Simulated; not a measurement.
# Zr2N6, PBE: a self-consistent calculation at fixed positions

Program: an electronic-structure code (development build), plane waves with its own PAW datasets. The cell is a known structure type with other elements put in, then strained and with its atoms displaced. It was generated, and needn't be a real material.

## Input

Lengths are in Å, energies in eV and positions fractional. Keys for the starting density, mixing and convergence are left out.

```yaml
crystal:
  lattice:
    - [5.031802, 0.120139, 0.066887]
    - [0.09988, 4.082637, -0.005651]
    - [0.059281, -0.006024, 4.358452]
  atoms:
    - { symbol: Zr, position: [0.997708, 0.002898, 0.689714] }
    - { symbol: Zr, position: [0.511406, 0.507188, 0.351962] }
    - { symbol: "N", position: [0.259268, 0.031712, 0.150483] }
    - { symbol: "N", position: [0.755346, 0.992761, 0.160086] }
    - { symbol: "N", position: [0.754747, 0.510243, 0.838167] }
    - { symbol: "N", position: [0.259283, 0.498555, 0.829994] }
    - { symbol: "N", position: [0.004675, 0.480548, 0.340143] }
    - { symbol: "N", position: [0.494369, 0.975905, 0.664089] }
kpoints:
  mp_grid: { grid: [4, 5, 4], shift: [0.5, 0.5, 0.0] }
magnetization:
  spin_polarized: false
scf:
  occupations: { method: fermi_dirac }
  lower_state_search: "off"
hamiltonian:
  pseudopotentials: { kind: paw }
  xc: pbe
basis:
  ecutwfc: 420
```

## Result

- Free energy: -10662.2395 eV per cell, -1332.7799 eV per atom (its zero depends on the PAW datasets)
- Energy extrapolated to zero smearing: -10662.1453 eV per cell
- Valence electrons: 54
- k-points at the start of the run: 40
- Spin: not polarised

Electrons near each atom are the smooth valence density's integral over a sphere (radii in Å: Zr 1.40, N 1.02). The spheres may overlap, only waves up to 11 Å⁻¹ are summed, and the values aren't ionic charges.

| Atom | Electrons |
|---|---|
| Zr 1 | 9.84 |
| Zr 2 | 9.83 |
| N 3 | 4.39 |
| N 4 | 4.44 |
| N 5 | 4.46 |
| N 6 | 4.42 |
| N 7 | 4.42 |
| N 8 | 4.47 |

Long-wave Fourier components of the smooth valence density, as its integral over the cell times exp(-iG·r), in electrons:

| h k l | d, Å | Re | Im |
|---|---|---|---|
| 1 0 0 | 5.026 | -0.21 | 0.53 |
| 0 0 1 | 4.357 | -3.39 | 1.42 |
| 0 1 0 | 4.079 | -0.09 | -0.06 |
| 1 0 1 | 3.337 | 1.88 | 4.97 |
| 1 0 -1 | 3.249 | 0.80 | -5.14 |
| 1 1 0 | 3.245 | 4.62 | -1.57 |
| 1 -1 0 | 3.095 | 6.39 | 0.94 |
| 0 1 -1 | 2.983 | 2.73 | -4.88 |
| 0 1 1 | 2.972 | 0.77 | 4.13 |
| 1 1 1 | 2.621 | -2.28 | 1.81 |
| 1 1 -1 | 2.585 | -2.03 | -0.54 |
| 1 -1 1 | 2.547 | -1.24 | -0.39 |
| 2 0 0 | 2.513 | 3.70 | 0.50 |
| 1 -1 -1 | 2.500 | -0.95 | -0.98 |

This state isn't known to be the ground state.
